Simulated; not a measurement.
# Sn3Y, r2SCAN: a self-consistent calculation at fixed positions

Program: an electronic-structure code (development build), plane waves with its own PAW datasets. The cell is a known structure type with other elements put in, then strained and with its atoms displaced. It was generated, and needn't be a real material.

## Input

Lengths are in Å, energies in eV and positions fractional. Keys for the starting density, mixing and convergence are left out.

```yaml
crystal:
  lattice:
    - [4.808849, 0.124927, 0.196225]
    - [0.124927, 4.686676, 0.038134]
    - [0.196225, 0.038134, 4.653157]
  atoms:
    - { symbol: Sn, position: [0.937509, 0.506013, 0.570547] }
    - { symbol: Sn, position: [0.492859, 0.010548, 0.505369] }
    - { symbol: Sn, position: [0.480887, 0.466645, 0.008878] }
    - { symbol: "Y", position: [0.950182, 0.976677, 0.996623] }
kpoints:
  mp_grid: { grid: [4, 4, 4], shift: [0.5, 0.5, 0.5] }
magnetization:
  spin_polarized: false
scf:
  occupations: { method: fermi_dirac, width: 0.0822 }
  lower_state_search: "off"
hamiltonian:
  pseudopotentials: { kind: paw }
  xc: r2scan
basis:
  ecutwfc: 500
```

## Result

- Free energy: -21976.7633 eV per cell, -5494.1908 eV per atom (its zero depends on the PAW datasets)
- Energy extrapolated to zero smearing: -21976.7321 eV per cell
- Valence electrons: 53
- k-points at the start of the run: 32
- Spin: not polarised

Electrons near each atom are the smooth valence density's integral over a sphere (radii in Å: Sn 1.40, Y 1.40). The spheres may overlap, only waves up to 11 Å⁻¹ are summed, and the values aren't ionic charges.

| Atom | Electrons |
|---|---|
| Sn 1 | 12.30 |
| Sn 2 | 12.25 |
| Sn 3 | 12.27 |
| Y 4 | 8.85 |

Long-wave Fourier components of the smooth valence density, as its integral over the cell times exp(-iG·r), in electrons:

| h k l | d, Å | Re | Im |
|---|---|---|---|
| 1 0 0 | 4.792 | -4.32 | 4.80 |
| 0 1 0 | 4.681 | -3.09 | -1.43 |
| 0 0 1 | 4.641 | -2.18 | 4.60 |
| 1 0 1 | 3.480 | -3.41 | 2.05 |
| 1 1 0 | 3.438 | -3.66 | 2.68 |
| 0 1 1 | 3.318 | -4.07 | -3.56 |
| 0 1 -1 | 3.275 | -3.56 | 2.12 |
| 1 -1 0 | 3.265 | -2.44 | -4.43 |
| 1 0 -1 | 3.204 | -0.48 | -5.66 |
| 1 1 1 | 2.858 | 27.4 | 3.32 |
| 1 -1 1 | 2.732 | 26.9 | 0.30 |
| 1 1 -1 | 2.676 | 23.3 | 10.0 |
| 1 -1 -1 | 2.614 | 23.0 | 6.88 |
| 2 0 0 | 2.396 | 20.5 | 9.01 |

This state isn't known to be the ground state.
